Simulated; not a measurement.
# TmCl2, PBE +U: a self-consistent calculation at fixed positions

Program: an electronic-structure code (development build), plane waves with its own PAW datasets. The cell is a known structure type with other elements put in, at an estimated volume. It was generated, and needn't be a real material.

## Input

Lengths are in Å, energies in eV and positions fractional. Keys for the starting density, mixing and convergence are left out.

```yaml
crystal:
  lattice:
    - [0.0, 3.29614886, 3.29614886]
    - [3.29614886, 0.0, 3.29614886]
    - [3.29614886, 3.29614886, 0.0]
  atoms:
    - { symbol: Tm, position: [0.0, 0.0, 0.0], spin: 1.0 }
    - { symbol: Cl, position: [0.25, 0.25, 0.25] }
    - { symbol: Cl, position: [0.75, 0.75, 0.75] }
kpoints:
  mp_grid: { grid: [5, 5, 5], shift: [0.0, 0.0, 0.0] }
magnetization:
  spin_polarized: true
scf:
  occupations: { method: fermi_dirac, width: 0.0507 }
hamiltonian:
  pseudopotentials: { kind: paw }
  xc: pbe
  hubbard:
    projectors: all-electron-ortho-atomic
    sites: [{ species: Tm, l: f, u_eff: 4.69 }]
basis:
  ecutwfc: 420
```

## Result

- Free energy: -15076.9927 eV per cell, -5025.6642 eV per atom (its zero depends on the PAW datasets)
- Energy extrapolated to zero smearing: -15076.9927 eV per cell
- Valence electrons: 37
- k-points at the start of the run: 10
- Spin: collinear
- Total spin moment of the cell: about 1.0 μB

Electrons near each atom are the smooth valence density's integral over a sphere (radii in Å: Tm 1.40, Cl 1.28). The spheres may overlap, only waves up to 11 Å⁻¹ are summed, and the values aren't ionic charges. The spin moments are the program's own, from other spheres that don't overlap.

| Atom | Electrons | Spin moment, μB |
|---|---|---|
| Tm 1 | 20.93 | 1.00 |
| Cl 2 | 6.30 | 0.00 |
| Cl 3 | 6.30 | 0.00 |

Eigenvalues of the Hubbard occupation matrices (spin up; spin down):

- Tm 1 4f: 1.00 1.00 1.00 1.00 1.00 1.00 1.00; 0.01 1.00 1.00 1.00 1.00 1.00 1.00

Long-wave Fourier components of the smooth valence density, as the integral over the cell of the density times exp(-iG·r), in electrons:

| h k l | d, Å | Re | Im |
|---|---|---|---|
| 0 0 1 | 3.806 | 17.8 | 0.00 |
| 0 1 0 | 3.806 | 17.8 | 0.00 |
| 1 0 0 | 3.806 | 17.8 | 0.00 |
| 1 1 1 | 3.806 | 17.8 | 0.00 |
| 0 1 1 | 3.296 | 8.68 | 0.00 |
| 1 0 1 | 3.296 | 8.68 | 0.00 |
| 1 1 0 | 3.296 | 8.68 | 0.00 |
| 0 1 -1 | 2.331 | 17.9 | 0.00 |
| 1 0 -1 | 2.331 | 17.9 | 0.00 |
| 1 1 2 | 2.331 | 17.9 | 0.00 |
| 1 2 1 | 2.331 | 17.9 | 0.00 |
| 1 -1 0 | 2.331 | 17.9 | 0.00 |
| 2 1 1 | 2.331 | 17.9 | 0.00 |
| 0 1 2 | 1.988 | 11.7 | 0.00 |

This state isn't known to be the ground state. An open f shell has many self-consistent states, and a run often ends in a higher one.
